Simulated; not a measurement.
# S4As3Ta, a composed functional: a self-consistent calculation at fixed positions

Program: an electronic-structure code (development build), plane waves with its own PAW datasets. The cell is a known structure type with other elements put in, at an estimated volume. It was generated, and needn't be a real material.

## Input

Lengths are in Å, energies in eV and positions fractional. Keys for the starting density, mixing and convergence are left out.

```yaml
crystal:
  lattice:
    - [-3.658651, 3.658651, 3.658651]
    - [3.658651, -3.658651, 3.658651]
    - [3.658651, 3.658651, -3.658651]
  atoms:
    - { symbol: S, position: [0.36, 0.36, 0.36] }
    - { symbol: S, position: [0.64, 0.0, 0.0] }
    - { symbol: S, position: [0.0, 0.0, 0.64] }
    - { symbol: S, position: [0.0, 0.64, 0.0] }
    - { symbol: As, position: [0.0, 0.5, 0.5] }
    - { symbol: As, position: [0.5, 0.0, 0.5] }
    - { symbol: As, position: [0.5, 0.5, 0.0] }
    - { symbol: Ta, position: [0.0, 0.0, 0.0] }
kpoints:
  mp_grid: { grid: [4, 4, 4], shift: [0.0, 0.0, 0.0] }
magnetization:
  spin_polarized: false
scf:
  occupations: { method: fermi_dirac }
  lower_state_search: "off"
hamiltonian:
  pseudopotentials: { kind: paw }
  xc: { exchange: slater, correlation: lyp }
basis:
  ecutwfc: 420
```

## Result

- Free energy: -27208.1483 eV per cell, -3401.0185 eV per atom (its zero depends on the PAW datasets)
- Energy extrapolated to zero smearing: -27208.0674 eV per cell
- Valence electrons: 82
- k-points at the start of the run: 8
- Spin: not polarised

Electrons near each atom are the smooth valence density's integral over a sphere (radii in Å: S 1.32, As 1.40, Ta 1.40). The spheres may overlap, only waves up to 11 Å⁻¹ are summed, and the values aren't ionic charges.

| Atom | Electrons |
|---|---|
| S 1 | 5.20 |
| S 2 | 5.20 |
| S 3 | 5.20 |
| S 4 | 5.20 |
| As 5 | 13.43 |
| As 6 | 13.43 |
| As 7 | 13.43 |
| Ta 8 | 11.55 |

Long-wave Fourier components of the smooth valence density, as its integral over the cell times exp(-iG·r), in electrons:

| h k l | d, Å | Re | Im |
|---|---|---|---|
| 0 0 1 | 5.174 | 0.46 | 0.00 |
| 0 1 0 | 5.174 | 0.46 | 0.00 |
| 0 1 -1 | 5.174 | 0.46 | 0.00 |
| 1 0 0 | 5.174 | 0.46 | 0.00 |
| 1 0 -1 | 5.174 | 0.46 | 0.00 |
| 1 -1 0 | 5.174 | 0.46 | 0.00 |
| 1 1 -1 | 3.659 | 32.6 | 0.00 |
| 1 -1 1 | 3.659 | 32.6 | 0.00 |
| 1 -1 -1 | 3.659 | 32.6 | 0.00 |
| 0 1 1 | 2.987 | -4.50 | 6.45 |
| 0 1 -2 | 2.987 | -4.50 | 6.45 |
| 0 2 -1 | 2.987 | -4.50 | -6.45 |
| 1 0 1 | 2.987 | -4.50 | 6.45 |
| 1 0 -2 | 2.987 | -4.50 | 6.45 |

This state isn't known to be the ground state.
